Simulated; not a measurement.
# LaAl2Si2, r2SCAN: a self-consistent calculation at fixed positions

Program: an electronic-structure code (development build), plane waves with its own PAW datasets. The cell is a known structure type with other elements put in, at an estimated volume. It was generated, and needn't be a real material.

## Input

Lengths are in Å, energies in eV and positions fractional. Keys for the starting density, mixing and convergence are left out.

```yaml
crystal:
  lattice:
    - [4.301896, 0.0, 0.0]
    - [-2.150948, 3.725553, 0.0]
    - [0.0, 0.0, 6.882829]
  atoms:
    - { symbol: La, position: [0.0, 0.0, 0.0] }
    - { symbol: Al, position: [0.3333, 0.6667, 0.6418] }
    - { symbol: Al, position: [0.6667, 0.3333, 0.3582] }
    - { symbol: Si, position: [0.3333, 0.6667, 0.2643] }
    - { symbol: Si, position: [0.6667, 0.3333, 0.7357] }
kpoints:
  mp_grid: { grid: [5, 5, 3], shift: [0.0, 0.0, 0.0] }
magnetization:
  spin_polarized: false
scf:
  occupations: { method: fermi_dirac }
  lower_state_search: "off"
hamiltonian:
  pseudopotentials: { kind: paw }
  xc: r2scan
basis:
  ecutwfc: 500
```

## Result

- Free energy: -8625.9204 eV per cell, -1725.1841 eV per atom (its zero depends on the PAW datasets)
- Energy extrapolated to zero smearing: -8625.8942 eV per cell
- Valence electrons: 25
- k-points at the start of the run: 24
- Spin: not polarised

Electrons near each atom are the smooth valence density's integral over a sphere (radii in Å: La 1.40, Al 1.40, Si 1.40). The spheres may overlap, only waves up to 11 Å⁻¹ are summed, and the values aren't ionic charges.

| Atom | Electrons |
|---|---|
| La 1 | 8.23 |
| Al 2 | 2.06 |
| Al 3 | 2.06 |
| Si 4 | 3.46 |
| Si 5 | 3.46 |

Long-wave Fourier components of the smooth valence density, as its integral over the cell times exp(-iG·r), in electrons:

| h k l | d, Å | Re | Im |
|---|---|---|---|
| 0 0 1 | 6.883 | 5.44 | 0.00 |
| 1 0 0 | 3.726 | 2.64 | 0.00 |
| 0 1 0 | 3.726 | 2.64 | 0.00 |
| 1 -1 0 | 3.726 | 2.63 | 0.00 |
| 0 0 2 | 3.441 | 1.47 | 0.00 |
| 1 0 1 | 3.276 | 3.57 | 0.00 |
| 1 0 -1 | 3.276 | 6.62 | 0.00 |
| 0 1 1 | 3.276 | 6.62 | 0.00 |
| 0 1 -1 | 3.276 | 3.57 | 0.00 |
| 1 -1 1 | 3.276 | 6.62 | 0.00 |
| 1 -1 -1 | 3.276 | 3.58 | 0.00 |
| 0 1 2 | 2.528 | 3.45 | 0.00 |
| 0 1 -2 | 2.528 | 3.38 | 0.00 |
| 1 0 2 | 2.528 | 3.38 | 0.00 |

This state isn't known to be the ground state.
